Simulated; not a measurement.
# Se4Cu2Al2, PBE: a self-consistent calculation at fixed positions

Program: an electronic-structure code (development build), plane waves with its own PAW datasets. The cell is strained, with displaced atoms. It was generated, and needn't be a real material.

## Input

Lengths are in Å, energies in eV and positions fractional. Keys for the starting density, mixing and convergence are left out.

```yaml
crystal:
  lattice:
    - [-0.051064, 5.641147, -0.004696]
    - [5.628883, -0.051064, -0.00424]
    - [2.793032, 2.799607, -5.597286]
  atoms:
    - { symbol: Se, position: [0.362076, 0.364534, 0.724355] }
    - { symbol: Se, position: [0.600962, 0.181473, 0.269089] }
    - { symbol: Se, position: [0.91447, 0.890325, 0.715616] }
    - { symbol: Se, position: [0.146814, 0.644413, 0.22821] }
    - { symbol: Cu, position: [0.026173, 0.002847, 0.020602] }
    - { symbol: Cu, position: [0.745688, 0.266753, 0.513314] }
    - { symbol: Al, position: [0.510716, 0.511436, 0.003336] }
    - { symbol: Al, position: [0.247109, 0.800997, 0.50558] }
kpoints:
  mp_grid: { grid: [4, 4, 3], shift: [0.0, 0.5, 0.5] }
magnetization:
  spin_polarized: false
scf:
  occupations: { method: fermi_dirac }
  lower_state_search: "off"
hamiltonian:
  pseudopotentials: { kind: paw }
  xc: pbe
basis:
  ecutwfc: 420
```

## Result

- Free energy: -36204.7395 eV per cell, -4525.5924 eV per atom (its zero depends on the PAW datasets)
- Energy extrapolated to zero smearing: -36204.7394 eV per cell
- Valence electrons: 108
- k-points at the start of the run: 24
- Spin: not polarised

Electrons near each atom are the smooth valence density's integral over a sphere (radii in Å: Se 1.40, Cu 1.40, Al 1.40). The spheres may overlap, only waves up to 11 Å⁻¹ are summed, and the values aren't ionic charges.

| Atom | Electrons |
|---|---|
| Se 1 | 15.17 |
| Se 2 | 15.26 |
| Se 3 | 15.29 |
| Se 4 | 15.23 |
| Cu 5 | 18.56 |
| Cu 6 | 18.67 |
| Al 7 | 2.15 |
| Al 8 | 2.48 |

Long-wave Fourier components of the smooth valence density, as the integral over the cell of the density times exp(-iG·r), in electrons:

| h k l | d, Å | Re | Im |
|---|---|---|---|
| 0 0 1 | 5.593 | -5.15 | -1.05 |
| 1 0 1 | 5.040 | 15.9 | -17.1 |
| 1 0 0 | 5.033 | 15.0 | 6.53 |
| 0 1 1 | 5.031 | 15.4 | 19.8 |
| 0 1 0 | 5.025 | 13.0 | -19.0 |
| 1 -1 0 | 4.021 | 1.48 | -12.6 |
| 1 1 1 | 3.948 | -0.60 | -9.93 |
| 1 -1 1 | 3.265 | 22.3 | 41.6 |
| 1 -1 -1 | 3.264 | 30.1 | -39.5 |
| 1 1 2 | 3.229 | 30.8 | -53.7 |
| 1 1 0 | 3.222 | 38.3 | 40.1 |
| 1 0 2 | 3.113 | 11.2 | 7.43 |
| 0 1 2 | 3.111 | 16.4 | -13.2 |
| 1 0 -1 | 3.108 | 16.4 | -21.2 |

This state isn't known to be the ground state.
